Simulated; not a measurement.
# PrZn2Sb2, PBE +U with spin-orbit coupling: a self-consistent calculation at fixed positions

Program: an electronic-structure code (development build), plane waves with its own PAW datasets. The cell is a known structure type with other elements put in, then strained and with its atoms displaced. It was generated, and needn't be a real material.

## Input

Lengths are in Å, energies in eV and positions fractional. Keys for the starting density, mixing and convergence are left out.

```yaml
crystal:
  lattice:
    - [4.566814, 0.020215, -0.000914]
    - [-2.265901, 3.910724, -0.001429]
    - [-0.001486, -0.003543, 7.424676]
  atoms:
    - { symbol: Pr, position: [0.984286, 0.992136, 0.995042], spin: 2, spin_axis: [-0.0002, -0.00048, 1.0] }
    - { symbol: Zn, position: [0.337482, 0.685242, 0.634416] }
    - { symbol: Zn, position: [0.67594, 0.345214, 0.373319] }
    - { symbol: Sb, position: [0.325786, 0.666579, 0.252253] }
    - { symbol: Sb, position: [0.656392, 0.332206, 0.749522] }
kpoints:
  mp_grid: { grid: [5, 5, 3], shift: [0.5, 0.0, 0.5] }
magnetization:
  noncollinear: true
  spin_orbit: true
scf:
  occupations: { method: fermi_dirac }
hamiltonian:
  pseudopotentials: { kind: paw_fr }
  xc: pbe
  hubbard:
    projectors: all-electron-ortho-atomic
    sites: [{ species: Pr, l: f, u_eff: 3.13 }]
basis:
  ecutwfc: 420
```

## Result

- Free energy: -26554.6641 eV per cell, -5310.9328 eV per atom (its zero depends on the PAW datasets)
- Energy extrapolated to zero smearing: -26554.6064 eV per cell
- Valence electrons: 67
- k-points at the start of the run: 75
- Spin: spinor wavefunctions
- Total spin moment of the cell: about (0.7, 0.4, 2.2) μB

Electrons near each atom are the smooth valence density's integral over a sphere (radii in Å: Pr 1.40, Zn 1.40, Sb 1.40). The spheres may overlap, only waves up to 11 Å⁻¹ are summed, and the values aren't ionic charges. The spin moments are the program's own, under a smooth weight round each atom that overlaps its neighbours', so an atom can show some of a neighbour's spin and they needn't add up to the total.

| Atom | Electrons | Spin moment (x, y, z), μB |
|---|---|---|
| Pr 1 | 10.45 | 0.55, 0.32, 1.86 |
| Zn 2 | 11.12 | 0.00, 0.00, 0.01 |
| Zn 3 | 11.11 | 0.00, 0.00, 0.01 |
| Sb 4 | 13.22 | 0.00, 0.00, 0.00 |
| Sb 5 | 13.26 | 0.00, 0.00, 0.00 |

Eigenvalues of the Hubbard occupation matrices (spin and orbital together):

- Pr 1 4f: 0.00 0.00 0.00 0.00 0.00 0.01 0.01 0.01 0.01 0.01 0.01 0.29 0.99 0.99

Long-wave Fourier components of the smooth valence density, as its integral over the cell times exp(-iG·r), in electrons:

| h k l | d, Å | Re | Im |
|---|---|---|---|
| 0 0 1 | 7.425 | -4.45 | 0.71 |
| 1 0 0 | 3.962 | -12.6 | 0.53 |
| 1 -1 0 | 3.931 | -13.2 | -0.72 |
| 0 1 0 | 3.921 | -12.2 | 1.21 |
| 0 0 2 | 3.712 | -14.9 | 0.76 |
| 1 0 -1 | 3.496 | 18.5 | 1.62 |
| 1 0 1 | 3.494 | 7.15 | -1.15 |
| 1 -1 1 | 3.474 | 19.4 | 1.22 |
| 1 -1 -1 | 3.474 | 7.25 | 0.51 |
| 0 1 -1 | 3.468 | 7.03 | -1.28 |
| 0 1 1 | 3.466 | 18.4 | 1.20 |
| 1 0 -2 | 2.710 | 27.2 | 0.79 |
| 1 0 2 | 2.708 | 0.01 | 2.37 |
| 1 -1 2 | 2.699 | 26.5 | 0.93 |

This state isn't known to be the ground state. An open f shell has many self-consistent states, and a run often ends in a higher one.
